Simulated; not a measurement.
# YRe3, r2SCAN with spin-orbit coupling: a self-consistent calculation at fixed positions

Program: an electronic-structure code (development build), plane waves with its own PAW datasets. The cell is a known structure type with other elements put in, at an estimated volume. It was generated, and needn't be a real material.

## Input

Lengths are in Å, energies in eV and positions fractional. Keys for the starting density, mixing and convergence are left out.

```yaml
crystal:
  lattice:
    - [3.980524, 0.0, 0.0]
    - [0.0, 3.980524, 0.0]
    - [0.0, 0.0, 3.980524]
  atoms:
    - { symbol: "Y", position: [0.0, 0.0, 0.0] }
    - { symbol: Re, position: [0.0, 0.5, 0.5] }
    - { symbol: Re, position: [0.5, 0.0, 0.5] }
    - { symbol: Re, position: [0.5, 0.5, 0.0] }
kpoints:
  mp_grid: { grid: [5, 5, 5], shift: [0.0, 0.0, 0.0] }
magnetization:
  noncollinear: true
  spin_orbit: true
scf:
  occupations: { method: gaussian, width: 0.2697 }
hamiltonian:
  pseudopotentials: { kind: paw_fr }
  xc: r2scan
basis:
  ecutwfc: 500
```

## Result

- Free energy: -36420.8670 eV per cell, -9105.2167 eV per atom (its zero depends on the PAW datasets)
- Energy extrapolated to zero smearing: -36420.7936 eV per cell
- Valence electrons: 56
- k-points at the start of the run: 10
- Spin: spinor wavefunctions, with every site's spin moment under 0.01 μB

Electrons near each atom are the smooth valence density's integral over a sphere (radii in Å: Y 1.40, Re 1.40). The spheres may overlap, only waves up to 11 Å⁻¹ are summed, and the values aren't ionic charges.

| Atom | Electrons |
|---|---|
| Y 1 | 9.68 |
| Re 2 | 13.88 |
| Re 3 | 13.88 |
| Re 4 | 13.88 |

Long-wave Fourier components of the smooth valence density, as its integral over the cell times exp(-iG·r), in electrons:

| h k l | d, Å | Re | Im |
|---|---|---|---|
| 0 0 1 | 3.981 | -3.42 | 0.00 |
| 0 1 0 | 3.981 | -3.42 | 0.00 |
| 1 0 0 | 3.981 | -3.42 | 0.00 |
| 0 1 1 | 2.815 | -2.72 | 0.00 |
| 0 1 -1 | 2.815 | -2.72 | 0.00 |
| 1 0 1 | 2.815 | -2.72 | 0.00 |
| 1 0 -1 | 2.815 | -2.72 | 0.00 |
| 1 1 0 | 2.815 | -2.72 | 0.00 |
| 1 -1 0 | 2.815 | -2.72 | 0.00 |
| 1 1 1 | 2.298 | 21.0 | 0.00 |
| 1 1 -1 | 2.298 | 21.0 | 0.00 |
| 1 -1 1 | 2.298 | 21.0 | 0.00 |
| 1 -1 -1 | 2.298 | 21.0 | 0.00 |
| 0 0 2 | 1.990 | 16.2 | 0.00 |

This state isn't known to be the ground state.
